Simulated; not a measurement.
# Ti2O4, r2SCAN0: a self-consistent calculation at fixed positions

Program: an electronic-structure code (development build), plane waves with its own PAW datasets. The cell is strained, with displaced atoms. It was generated, and needn't be a real material.

## Input

Lengths are in Å, energies in eV and positions fractional. Keys for the starting density, mixing and convergence are left out.

```yaml
crystal:
  lattice:
    - [-1.82211421, 1.88794221, 4.74823093]
    - [2.00356762, -1.90065044, 4.82540559]
    - [1.75840091, 1.83693715, -4.75328216]
  atoms:
    - { symbol: Ti, position: [0.97211012, 0.01682347, 0.97825323], spin: 1.0 }
    - { symbol: Ti, position: [0.74793687, 0.26068515, 0.51478566], spin: 1.0 }
    - { symbol: O, position: [0.18799848, 0.20979853, 0.02134319] }
    - { symbol: O, position: [0.91358526, 0.42337652, 0.51184171] }
    - { symbol: O, position: [0.56324964, 0.07317229, 0.4991465] }
    - { symbol: O, position: [0.83956683, 0.87641688, 0.06206489] }
kpoints:
  mp_grid: { grid: [3, 3, 4], shift: [0, 0, 0] }
magnetization:
  spin_polarized: true
scf:
  occupations: { method: fermi_dirac, width: 0.0199 }
hamiltonian:
  pseudopotentials: { kind: paw }
  xc: r2scan0
basis:
  ecutwfc: 500
```

## Result

The hybrid ran on the mesh above. Its free energy and density were then corrected to a 5×5×7 mesh, by adding the change that an r2SCAN run showed between the two meshes.

- Free energy: -7282.9679 eV per cell, -1213.8280 eV per atom (its zero depends on the PAW datasets)
- Valence electrons: 48
- k-points at the start of the run: 19
- Spin: collinear, with every site's spin moment under 0.01 μB

Electrons near each atom are the smooth valence density's integral over a sphere (radii in Å: Ti 1.40, O 0.95). The spheres may overlap, only waves up to 11 Å⁻¹ are summed, and the values aren't ionic charges.

| Atom | Electrons |
|---|---|
| Ti 1 | 12.65 |
| Ti 2 | 13.58 |
| O 3 | 5.97 |
| O 4 | 6.06 |
| O 5 | 6.00 |
| O 6 | 5.97 |

Long-wave Fourier components of the smooth valence density, as its integral over the cell times exp(-iG·r), in electrons:

| h k l | d, Å | Re | Im |
|---|---|---|---|
| 1 1 -1 | 4.784 | -1.04 | 0.46 |
| 0 1 0 | 3.544 | 12.3 | -14.7 |
| 0 1 -1 | 3.472 | 10.9 | 10.7 |
| 1 0 0 | 3.468 | 11.8 | 13.3 |
| 1 0 -1 | 3.454 | 12.5 | -11.7 |
| 1 -1 0 | 2.691 | -0.40 | 2.34 |
| 0 0 1 | 2.601 | -0.39 | -0.38 |
| 1 2 -1 | 2.479 | -0.26 | -0.08 |
| 1 2 -2 | 2.424 | -2.69 | 0.76 |
| 2 1 -1 | 2.420 | -2.76 | 3.68 |
| 2 2 -2 | 2.392 | 7.33 | -0.76 |
| 2 1 -2 | 2.387 | -0.52 | -2.47 |
| 0 2 -1 | 2.375 | 2.58 | -1.19 |
| 2 0 -1 | 2.317 | 2.14 | 0.70 |

This state isn't known to be the ground state. A hybrid can settle in a wrong state on a partly filled d or f shell, so these values are doubtful.
